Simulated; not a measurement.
# Ti2Pr2Si2, r2SCAN: a self-consistent calculation at fixed positions

Program: an electronic-structure code (development build), plane waves with its own PAW datasets. The cell is a known structure type with other elements put in, then strained and with its atoms displaced. It was generated, and needn't be a real material.

## Input

Lengths are in Å, energies in eV and positions fractional. Keys for the starting density, mixing and convergence are left out.

```yaml
crystal:
  lattice:
    - [3.975034, 0.038727, -0.028722]
    - [0.038727, 3.952939, 0.023317]
    - [-0.054918, 0.044584, 7.732115]
  atoms:
    - { symbol: Ti, position: [0.756795, 0.252343, 0.002625] }
    - { symbol: Ti, position: [0.252185, 0.748741, 0.998538] }
    - { symbol: Pr, position: [0.246049, 0.252046, 0.657146] }
    - { symbol: Pr, position: [0.730339, 0.747652, 0.338722] }
    - { symbol: Si, position: [0.252271, 0.247446, 0.219293] }
    - { symbol: Si, position: [0.752364, 0.746918, 0.782692] }
kpoints:
  mp_grid: { grid: [5, 5, 3], shift: [0.0, 0.0, 0.0] }
magnetization:
  spin_polarized: false
scf:
  occupations: { method: fermi_dirac }
  lower_state_search: standard
hamiltonian:
  pseudopotentials: { kind: paw }
  xc: r2scan
basis:
  ecutwfc: 500
```

## Result

- Free energy: -20185.2315 eV per cell, -3364.2052 eV per atom (its zero depends on the PAW datasets)
- Energy extrapolated to zero smearing: -20184.8935 eV per cell
- Valence electrons: 58
- k-points at the start of the run: 38
- Spin: not polarised

Electrons near each atom are the smooth valence density's integral over a sphere (radii in Å: Ti 1.40, Pr 1.40, Si 1.40). The spheres may overlap, only waves up to 11 Å⁻¹ are summed, and the values aren't ionic charges.

| Atom | Electrons |
|---|---|
| Ti 1 | 11.07 |
| Ti 2 | 11.07 |
| Pr 3 | 10.47 |
| Pr 4 | 10.49 |
| Si 5 | 3.64 |
| Si 6 | 3.63 |

Long-wave Fourier components of the smooth valence density, as its integral over the cell times exp(-iG·r), in electrons:

| h k l | d, Å | Re | Im |
|---|---|---|---|
| 0 0 1 | 7.731 | 11.3 | -0.25 |
| 1 0 0 | 3.974 | -0.52 | -0.07 |
| 0 1 0 | 3.952 | -0.42 | 0.00 |
| 0 0 2 | 3.866 | 7.33 | -0.24 |
| 1 0 -1 | 3.555 | -7.90 | -0.74 |
| 0 1 1 | 3.536 | 7.98 | 0.12 |
| 1 0 1 | 3.514 | 9.02 | 1.11 |
| 0 1 -1 | 3.502 | -8.11 | 0.22 |
| 1 1 0 | 2.830 | 1.85 | -1.20 |
| 1 0 -2 | 2.791 | 9.67 | 0.46 |
| 0 1 2 | 2.780 | -10.0 | -0.24 |
| 1 -1 0 | 2.775 | -2.05 | 0.98 |
| 1 0 2 | 2.751 | -8.56 | -0.88 |
| 0 1 -2 | 2.747 | 9.59 | -0.20 |

This state isn't known to be the ground state.
